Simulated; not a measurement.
# Au3Zr, RPBE: a self-consistent calculation at fixed positions

Program: an electronic-structure code (development build), plane waves with its own PAW datasets. The cell is a known structure type with other elements put in, at an estimated volume. It was generated, and needn't be a real material.

## Input

Lengths are in Å, energies in eV and positions fractional. Keys for the starting density, mixing and convergence are left out.

```yaml
crystal:
  lattice:
    - [4.200872, 0.0, 0.0]
    - [0.0, 4.200872, 0.0]
    - [0.0, 0.0, 4.200872]
  atoms:
    - { symbol: Au, position: [0.0, 0.5, 0.5] }
    - { symbol: Au, position: [0.5, 0.0, 0.5] }
    - { symbol: Au, position: [0.5, 0.5, 0.0] }
    - { symbol: Zr, position: [0.0, 0.0, 0.0] }
kpoints:
  mp_grid: { grid: [4, 4, 4], shift: [0.0, 0.0, 0.0] }
magnetization:
  spin_polarized: false
scf:
  occupations: { method: cold, width: 0.07 }
  lower_state_search: "off"
hamiltonian:
  pseudopotentials: { kind: paw }
  xc: rpbe
basis:
  ecutwfc: 420
```

## Result

- Free energy: -43681.9880 eV per cell, -10920.4970 eV per atom (its zero depends on the PAW datasets)
- Energy extrapolated to zero smearing: -43681.9849 eV per cell
- Valence electrons: 69
- k-points at the start of the run: 10
- Spin: not polarised

Electrons near each atom are the smooth valence density's integral over a sphere (radii in Å: Au 1.40, Zr 1.40). The spheres may overlap, only waves up to 11 Å⁻¹ are summed, and the values aren't ionic charges.

| Atom | Electrons |
|---|---|
| Au 1 | 17.92 |
| Au 2 | 17.92 |
| Au 3 | 17.92 |
| Zr 4 | 9.87 |

Long-wave Fourier components of the smooth valence density, as the integral over the cell of the density times exp(-iG·r), in electrons:

| h k l | d, Å | Re | Im |
|---|---|---|---|
| 0 0 1 | 4.201 | -6.74 | 0.00 |
| 0 1 0 | 4.201 | -6.74 | 0.00 |
| 1 0 0 | 4.201 | -6.74 | 0.00 |
| 0 1 1 | 2.970 | -5.84 | 0.00 |
| 0 1 -1 | 2.970 | -5.84 | 0.00 |
| 1 0 1 | 2.970 | -5.84 | 0.00 |
| 1 0 -1 | 2.970 | -5.84 | 0.00 |
| 1 1 0 | 2.970 | -5.84 | 0.00 |
| 1 -1 0 | 2.970 | -5.84 | 0.00 |
| 1 1 1 | 2.425 | 32.3 | 0.00 |
| 1 1 -1 | 2.425 | 32.3 | 0.00 |
| 1 -1 1 | 2.425 | 32.3 | 0.00 |
| 1 -1 -1 | 2.425 | 32.3 | 0.00 |
| 0 0 2 | 2.100 | 26.3 | 0.00 |

This state isn't known to be the ground state.
